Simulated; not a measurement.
# B6Ni3Er2, a composed functional: a self-consistent calculation at fixed positions

Program: an electronic-structure code (development build), plane waves with its own PAW datasets. The cell is disordered. It was generated, and needn't be a real material.

## Input

Lengths are in Å, energies in eV and positions fractional. Keys for the starting density, mixing and convergence are left out.

```yaml
crystal:
  lattice:
    - [5.420708, 0.671117, 0.463193]
    - [-0.873404, 4.326335, 0.281476]
    - [-0.059407, -0.347663, 5.425679]
  atoms:
    - { symbol: B, position: [0.551222, 0.258095, 0.903724] }
    - { symbol: B, position: [0.327448, 0.880972, 0.192121] }
    - { symbol: Ni, position: [0.497992, 0.499471, 0.276374] }
    - { symbol: B, position: [0.197312, 0.239855, 0.156873] }
    - { symbol: B, position: [0.264583, 0.035196, 0.875109] }
    - { symbol: B, position: [0.024964, 0.064608, 0.668006] }
    - { symbol: B, position: [0.709214, 0.94472, 0.764051] }
    - { symbol: Ni, position: [0.860305, 0.541047, 0.956109] }
    - { symbol: Ni, position: [0.296895, 0.577925, 0.901697] }
    - { symbol: Er, position: [0.049688, 0.565911, 0.486511] }
    - { symbol: Er, position: [0.769169, 0.030387, 0.231611] }
kpoints:
  mp_grid: { grid: [4, 4, 4], shift: [0.5, 0.0, 0.5] }
magnetization:
  spin_polarized: false
scf:
  occupations: { method: fermi_dirac }
  lower_state_search: standard
hamiltonian:
  pseudopotentials: { kind: paw }
  xc: { exchange: r2scan, correlation: pbe }
basis:
  ecutwfc: 500
```

## Result

- Free energy: -42657.9544 eV per cell, -3877.9959 eV per atom (its zero depends on the PAW datasets)
- Energy extrapolated to zero smearing: -42657.5849 eV per cell
- Valence electrons: 116
- k-points at the start of the run: 32
- Spin: not polarised

Electrons near each atom are the smooth valence density's integral over a sphere (radii in Å: B 1.15, Ni 1.38, Er 1.40). The spheres may overlap, only waves up to 11 Å⁻¹ are summed, and the values aren't ionic charges.

| Atom | Electrons |
|---|---|
| B 1 | 3.00 |
| B 2 | 2.97 |
| Ni 3 | 18.02 |
| B 4 | 3.09 |
| B 5 | 3.11 |
| B 6 | 2.86 |
| B 7 | 2.71 |
| Ni 8 | 17.85 |
| Ni 9 | 18.20 |
| Er 10 | 20.31 |
| Er 11 | 20.33 |

Long-wave Fourier components of the smooth valence density, as its integral over the cell times exp(-iG·r), in electrons:

| h k l | d, Å | Re | Im |
|---|---|---|---|
| 1 0 0 | 5.456 | 8.56 | 5.66 |
| 0 0 1 | 5.425 | 14.5 | -19.5 |
| 0 1 0 | 4.412 | -36.0 | 11.7 |
| 1 0 1 | 3.981 | 7.45 | 16.6 |
| 1 0 -1 | 3.726 | -26.9 | -7.32 |
| 1 -1 0 | 3.555 | -9.78 | 14.3 |
| 0 1 1 | 3.436 | -11.0 | -7.59 |
| 0 1 -1 | 3.410 | 2.05 | 8.96 |
| 1 1 0 | 3.318 | 5.39 | 25.1 |
| 1 -1 1 | 3.025 | 14.0 | -12.9 |
| 1 -1 -1 | 2.925 | -6.30 | 12.9 |
| 1 1 1 | 2.890 | 14.2 | -20.8 |
| 1 1 -1 | 2.774 | -3.92 | 5.42 |
| 2 0 0 | 2.728 | -4.09 | 14.4 |

This state isn't known to be the ground state.
